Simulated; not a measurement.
# K16H16, r2SCAN: a self-consistent calculation at fixed positions

Program: an electronic-structure code (development build), plane waves with its own PAW datasets. The cell is a crystal's, with a point defect. It was generated, and needn't be a real material.

## Input

Lengths are in Å, energies in eV and positions fractional. Keys for the starting density, mixing and convergence are left out.

```yaml
crystal:
  lattice:
    - [-5.761894, 0.154199, 5.571402]
    - [5.683174, 0.222229, 5.492683]
    - [0.06803, 12.127235, 0.376428]
  atoms:
    - { symbol: K, position: [0.025363, 0.009796, 0.036051] }
    - { symbol: K, position: [0.920022, 0.507557, 0.984689] }
    - { symbol: K, position: [0.242293, 0.19752, 0.249949] }
    - { symbol: K, position: [0.002265, 0.473298, 0.505132] }
    - { symbol: K, position: [0.247694, 0.696001, 0.225892] }
    - { symbol: K, position: [0.055265, 0.012841, 0.489865] }
    - { symbol: K, position: [0.524837, 0.525325, 0.476754] }
    - { symbol: K, position: [0.288665, 0.729395, 0.767353] }
    - { symbol: K, position: [0.538369, 0.002713, 0.50501] }
    - { symbol: K, position: [0.253817, 0.276733, 0.719407] }
    - { symbol: K, position: [0.734946, 0.740781, 0.729382] }
    - { symbol: K, position: [0.46706, 0.9822, 0.992403] }
    - { symbol: K, position: [0.796361, 0.299193, 0.771055] }
    - { symbol: H, position: [0.461409, 0.611604, 0.974585] }
    - { symbol: K, position: [0.758352, 0.255389, 0.2537] }
    - { symbol: K, position: [0.767205, 0.769604, 0.262269] }
    - { symbol: H, position: [0.015641, 0.530137, 0.253028] }
    - { symbol: H, position: [0.967761, 0.029562, 0.253564] }
    - { symbol: H, position: [0.270695, 0.714603, 0.49907] }
    - { symbol: H, position: [0.020818, 0.024154, 0.750671] }
    - { symbol: H, position: [0.204404, 0.216964, 0.514872] }
    - { symbol: H, position: [0.979106, 0.506212, 0.747013] }
    - { symbol: H, position: [0.526648, 0.063643, 0.769952] }
    - { symbol: H, position: [0.263067, 0.30545, 0.999029] }
    - { symbol: H, position: [0.470045, 0.46311, 0.74145] }
    - { symbol: K, position: [0.252037, 0.729567, 0.99723] }
    - { symbol: H, position: [0.753158, 0.252686, 0.025997] }
    - { symbol: H, position: [0.549514, 0.485152, 0.264223] }
    - { symbol: H, position: [0.750823, 0.695398, 0.994135] }
    - { symbol: H, position: [0.548119, 0.029971, 0.27967] }
    - { symbol: H, position: [0.784657, 0.771485, 0.520721] }
    - { symbol: H, position: [0.739943, 0.184789, 0.495773] }
kpoints:
  mp_grid: { grid: [3, 3, 2], shift: [0.0, 0.0, 0.0] }
magnetization:
  spin_polarized: false
scf:
  occupations: { method: fermi_dirac }
  lower_state_search: "off"
hamiltonian:
  pseudopotentials: { kind: paw }
  xc: r2scan
basis:
  ecutwfc: 500
```

## Result

- Free energy: -24932.6516 eV per cell, -779.1454 eV per atom (its zero depends on the PAW datasets)
- Energy extrapolated to zero smearing: -24932.6500 eV per cell
- Valence electrons: 160
- k-points at the start of the run: 10
- Spin: not polarised

Electrons near each atom are the smooth valence density's integral over a sphere (radii in Å: K 1.40, H 0.66). The spheres may overlap, only waves up to 11 Å⁻¹ are summed, and the values aren't ionic charges.

| Atom | Electrons |
|---|---|
| K 1 | 7.84 |
| K 2 | 7.92 |
| K 3 | 7.82 |
| K 4 | 7.82 |
| K 5 | 7.86 |
| K 6 | 7.89 |
| K 7 | 7.83 |
| K 8 | 7.83 |
| K 9 | 7.87 |
| K 10 | 7.87 |
| K 11 | 7.82 |
| K 12 | 7.84 |
| K 13 | 7.86 |
| H 14 | 0.63 |
| K 15 | 7.86 |
| K 16 | 7.83 |
| H 17 | 0.62 |
| H 18 | 0.63 |
| H 19 | 0.60 |
| H 20 | 0.58 |
| H 21 | 0.65 |
| H 22 | 0.64 |
| H 23 | 0.59 |
| H 24 | 0.56 |
| H 25 | 0.62 |
| K 26 | 8.04 |
| H 27 | 0.60 |
| H 28 | 0.61 |
| H 29 | 0.60 |
| H 30 | 0.61 |
| H 31 | 0.61 |
| H 32 | 0.62 |

Long-wave Fourier components of the smooth valence density, as its integral over the cell times exp(-iG·r), in electrons:

| h k l | d, Å | Re | Im |
|---|---|---|---|
| 0 0 1 | 12.107 | -0.76 | -1.64 |
| 1 0 0 | 8.006 | 7.16 | -4.89 |
| 0 1 0 | 7.891 | 1.20 | 6.43 |
| 1 0 1 | 6.800 | 6.10 | -10.6 |
| 0 1 1 | 6.783 | 2.73 | 2.34 |
| 1 0 -1 | 6.562 | 4.49 | -4.13 |
| 0 1 -1 | 6.450 | 4.06 | 16.6 |
| 0 0 2 | 6.053 | 0.31 | -0.06 |
| 1 -1 0 | 5.722 | -10.7 | 2.42 |
| 1 1 0 | 5.523 | -0.37 | -12.9 |
| 1 -1 -1 | 5.198 | -13.8 | -1.10 |
| 1 1 1 | 5.153 | 11.1 | -8.76 |
| 1 -1 1 | 5.149 | -19.4 | -7.98 |
| 0 1 2 | 4.936 | 7.97 | 3.49 |

This state isn't known to be the ground state.
